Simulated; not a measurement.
# Na5Pd, HSE06: a self-consistent calculation at fixed positions

Program: an electronic-structure code (development build), plane waves with its own PAW datasets. The cell is a known structure type with other elements put in, then strained and with its atoms displaced. It was generated, and needn't be a real material.

## Input

Lengths are in Å, energies in eV and positions fractional. Keys for the starting density, mixing and convergence are left out.

```yaml
crystal:
  lattice:
    - [-0.102078, 3.886452, 3.796457]
    - [3.723691, 0.024489, 3.66989]
    - [3.791016, 3.827209, -0.042836]
  atoms:
    - { symbol: Na, position: [0.621733, 0.632153, 0.626853] }
    - { symbol: Na, position: [0.13303, 0.609488, 0.638477] }
    - { symbol: Na, position: [0.624527, 0.631927, 0.124576] }
    - { symbol: Na, position: [0.635517, 0.11551, 0.618895] }
    - { symbol: Pd, position: [0.006994, 0.001666, 0.99189] }
    - { symbol: Na, position: [0.257921, 0.250718, 0.242395] }
kpoints:
  mp_grid: { grid: [2, 3, 2], shift: [0, 0, 0] }
magnetization:
  spin_polarized: false
scf:
  occupations: { method: gaussian, width: 0.0326 }
hamiltonian:
  pseudopotentials: { kind: paw }
  xc: hse06
basis:
  ecutwfc: 420
```

## Result

The hybrid ran on the mesh above. Its free energy and density were then corrected to a 4×4×4 mesh, by adding the change that a PBE run showed between the two meshes.

- Free energy: -14405.6020 eV per cell, -2400.9337 eV per atom (its zero depends on the PAW datasets)
- Valence electrons: 63
- k-points at the start of the run: 8
- Spin: not polarised

Electrons near each atom are the smooth valence density's integral over a sphere (radii in Å: Na 1.40, Pd 1.40). The spheres may overlap, only waves up to 11 Å⁻¹ are summed, and the values aren't ionic charges.

| Atom | Electrons |
|---|---|
| Na 1 | 8.49 |
| Na 2 | 8.50 |
| Na 3 | 8.49 |
| Na 4 | 8.49 |
| Pd 5 | 17.21 |
| Na 6 | 8.39 |

Long-wave Fourier components of the smooth valence density, as its integral over the cell times exp(-iG·r), in electrons:

| h k l | d, Å | Re | Im |
|---|---|---|---|
| 1 0 0 | 4.502 | 3.74 | 2.40 |
| 0 0 1 | 4.410 | 4.80 | 4.14 |
| 1 1 1 | 4.342 | 4.08 | -3.06 |
| 0 1 0 | 4.304 | 4.27 | 3.15 |
| 1 0 1 | 3.844 | 7.34 | 0.06 |
| 0 1 1 | 3.805 | 5.76 | 0.21 |
| 1 1 0 | 3.751 | 5.66 | -0.35 |
| 1 0 -1 | 2.733 | 17.0 | -2.32 |
| 1 -1 0 | 2.716 | 17.0 | 1.79 |
| 2 1 1 | 2.714 | 17.0 | -0.64 |
| 1 1 2 | 2.693 | 16.8 | 0.96 |
| 0 1 -1 | 2.656 | 16.6 | 0.11 |
| 1 2 1 | 2.614 | 16.5 | -0.41 |
| 2 0 1 | 2.340 | 18.7 | 12.7 |

This state isn't known to be the ground state.
